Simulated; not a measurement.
# Fe8Sb16, a composed functional: a self-consistent calculation at fixed positions

Program: an electronic-structure code (development build), plane waves with its own PAW datasets. The cell is disordered. It was generated, and needn't be a real material.

## Input

Lengths are in Å, energies in eV and positions fractional. Keys for the starting density, mixing and convergence are left out.

```yaml
crystal:
  lattice:
    - [8.200038, -0.025658, -0.1324]
    - [0.868259, 8.601814, -0.244766]
    - [-0.657802, 0.870069, 9.424485]
  atoms:
    - { symbol: Fe, position: [0.368781, 0.7303, 0.977985] }
    - { symbol: Fe, position: [0.42573, 0.003139, 0.150671] }
    - { symbol: Fe, position: [0.065941, 0.378599, 0.65564] }
    - { symbol: Fe, position: [0.464407, 0.212644, 0.600317] }
    - { symbol: Fe, position: [0.736533, 0.667828, 0.673023] }
    - { symbol: Fe, position: [0.020761, 0.681854, 0.889029] }
    - { symbol: Fe, position: [0.863375, 0.459325, 0.073329] }
    - { symbol: Fe, position: [0.766895, 0.440575, 0.445341] }
    - { symbol: Sb, position: [0.508103, 0.412459, 0.109652] }
    - { symbol: Sb, position: [0.38737, 0.532616, 0.721403] }
    - { symbol: Sb, position: [0.672796, 0.716748, 0.228375] }
    - { symbol: Sb, position: [0.087791, 0.99881, 0.990644] }
    - { symbol: Sb, position: [0.747388, 0.331196, 0.790871] }
    - { symbol: Sb, position: [0.324143, 0.228172, 0.887185] }
    - { symbol: Sb, position: [0.572097, 0.950063, 0.826857] }
    - { symbol: Sb, position: [0.189248, 0.287012, 0.195278] }
    - { symbol: Sb, position: [0.880321, 0.017443, 0.67879] }
    - { symbol: Sb, position: [0.390416, 0.501697, 0.397739] }
    - { symbol: Sb, position: [0.743802, 0.121936, 0.066981] }
    - { symbol: Sb, position: [0.414252, 0.840248, 0.543035] }
    - { symbol: Sb, position: [0.132459, 0.104275, 0.472149] }
    - { symbol: Sb, position: [0.072091, 0.7247, 0.57466] }
    - { symbol: Sb, position: [0.178938, 0.803372, 0.275343] }
    - { symbol: Sb, position: [0.682039, 0.075279, 0.383685] }
kpoints:
  mp_grid: { grid: [3, 2, 2], shift: [0.0, 0.0, 0.5] }
magnetization:
  spin_polarized: false
scf:
  occupations: { method: fermi_dirac }
  lower_state_search: "off"
hamiltonian:
  pseudopotentials: { kind: paw }
  xc:
    exchange: { pbe: { weight: 1.0, kappa: 0.753, mu: 0.16 } }
    correlation: { pbe: { weight: 1.0, beta: 0.0466 } }
basis:
  ecutwfc: 420
```

## Result

- Free energy: -138723.1606 eV per cell, -5780.1317 eV per atom (its zero depends on the PAW datasets)
- Energy extrapolated to zero smearing: -138722.2211 eV per cell
- Valence electrons: 368
- k-points at the start of the run: 6
- Spin: not polarised

Electrons near each atom are the smooth valence density's integral over a sphere (radii in Å: Fe 1.40, Sb 1.40). The spheres may overlap, only waves up to 11 Å⁻¹ are summed, and the values aren't ionic charges.

| Atom | Electrons |
|---|---|
| Fe 1 | 15.02 |
| Fe 2 | 15.12 |
| Fe 3 | 15.01 |
| Fe 4 | 15.09 |
| Fe 5 | 15.02 |
| Fe 6 | 14.94 |
| Fe 7 | 14.99 |
| Fe 8 | 14.91 |
| Sb 9 | 12.99 |
| Sb 10 | 12.98 |
| Sb 11 | 12.86 |
| Sb 12 | 12.98 |
| Sb 13 | 12.94 |
| Sb 14 | 12.99 |
| Sb 15 | 12.97 |
| Sb 16 | 12.95 |
| Sb 17 | 12.96 |
| Sb 18 | 12.96 |
| Sb 19 | 12.99 |
| Sb 20 | 12.99 |
| Sb 21 | 12.95 |
| Sb 22 | 12.98 |
| Sb 23 | 12.94 |
| Sb 24 | 12.92 |

Long-wave Fourier components of the smooth valence density, as its integral over the cell times exp(-iG·r), in electrons:

| h k l | d, Å | Re | Im |
|---|---|---|---|
| 0 0 1 | 9.432 | -0.20 | 19.6 |
| 0 1 0 | 8.589 | -3.26 | -5.86 |
| 1 0 0 | 8.127 | -23.0 | -4.96 |
| 0 1 1 | 6.567 | 5.22 | -9.86 |
| 1 0 -1 | 6.457 | 5.85 | -17.6 |
| 1 1 0 | 6.233 | 3.67 | -6.51 |
| 0 1 -1 | 6.155 | 12.0 | 8.12 |
| 1 0 1 | 5.896 | -10.8 | 12.8 |
| 1 -1 0 | 5.621 | -15.3 | -15.4 |
| 1 1 -1 | 5.256 | 20.4 | 5.35 |
| 1 1 1 | 5.146 | -22.8 | -11.2 |
| 1 -1 -1 | 5.071 | -6.40 | -4.65 |
| 0 0 2 | 4.716 | 10.9 | -35.8 |
| 1 -1 1 | 4.618 | -17.5 | -5.48 |

This state isn't known to be the ground state.
